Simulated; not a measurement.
# K6O5Pb, PBE: a self-consistent calculation at fixed positions

Program: an electronic-structure code (development build), plane waves with its own PAW datasets. The cell is a known structure type with other elements put in, then strained and with its atoms displaced. It was generated, and needn't be a real material.

## Input

Lengths are in Å, energies in eV and positions fractional. Keys for the starting density, mixing and convergence are left out.

```yaml
crystal:
  lattice:
    - [0.000102, 0.004024, 6.360205]
    - [4.418075, -4.402465, 3.177377]
    - [4.410501, 4.394993, -3.177236]
  atoms:
    - { symbol: K, position: [0.272687, 0.9987, 0.58719] }
    - { symbol: K, position: [0.278394, 0.428579, 0.019414] }
    - { symbol: K, position: [0.670823, 0.007213, 0.406127] }
    - { symbol: K, position: [0.710137, 0.567902, 0.997484] }
    - { symbol: O, position: [0.962002, 0.276109, 0.260599] }
    - { symbol: O, position: [0.25555, 0.751625, 0.288502] }
    - { symbol: O, position: [0.000927, 0.731321, 0.716619] }
    - { symbol: O, position: [0.703062, 0.284137, 0.733232] }
    - { symbol: O, position: [0.460699, 0.989719, 0.999308] }
    - { symbol: K, position: [0.735815, 0.492021, 0.461939] }
    - { symbol: K, position: [0.243388, 0.507119, 0.490075] }
    - { symbol: Pb, position: [0.0418, 0.013188, 0.977316] }
kpoints:
  mp_grid: { grid: [4, 3, 3], shift: [0.5, 0.0, 0.5] }
magnetization:
  spin_polarized: false
scf:
  occupations: { method: fermi_dirac }
  lower_state_search: "off"
hamiltonian:
  pseudopotentials: { kind: paw }
  xc: pbe
basis:
  ecutwfc: 420
```

## Result

- Free energy: -23969.5545 eV per cell, -1997.4629 eV per atom (its zero depends on the PAW datasets)
- Energy extrapolated to zero smearing: -23969.5365 eV per cell
- Valence electrons: 98
- k-points at the start of the run: 18
- Spin: not polarised

Electrons near each atom are the smooth valence density's integral over a sphere (radii in Å: K 1.40, O 0.95, Pb 1.40). The spheres may overlap, only waves up to 11 Å⁻¹ are summed, and the values aren't ionic charges.

| Atom | Electrons |
|---|---|
| K 1 | 7.94 |
| K 2 | 7.89 |
| K 3 | 7.91 |
| K 4 | 7.97 |
| O 5 | 5.53 |
| O 6 | 5.51 |
| O 7 | 5.50 |
| O 8 | 5.53 |
| O 9 | 5.47 |
| K 10 | 7.99 |
| K 11 | 7.98 |
| Pb 12 | 11.76 |

Long-wave Fourier components of the smooth valence density, as its integral over the cell times exp(-iG·r), in electrons:

| h k l | d, Å | Re | Im |
|---|---|---|---|
| 0 1 0 | 6.238 | 1.04 | -0.84 |
| 0 0 1 | 6.228 | 1.24 | -1.66 |
| 1 1 0 | 5.161 | 9.80 | -6.01 |
| 1 0 -1 | 5.160 | 6.26 | -4.11 |
| 1 0 0 | 5.158 | 6.58 | -4.08 |
| 1 1 -1 | 5.152 | 6.58 | -7.60 |
| 0 1 1 | 4.414 | 5.04 | 0.99 |
| 0 1 -1 | 4.401 | 6.22 | -4.70 |
| 1 -1 -1 | 3.355 | -2.16 | -4.51 |
| 1 2 0 | 3.354 | -4.65 | -5.96 |
| 1 1 1 | 3.352 | -3.72 | -3.58 |
| 1 -1 0 | 3.352 | -5.82 | -5.63 |
| 1 0 -2 | 3.350 | 0.16 | -5.07 |
| 1 0 1 | 3.349 | 0.43 | -0.84 |

This state isn't known to be the ground state.
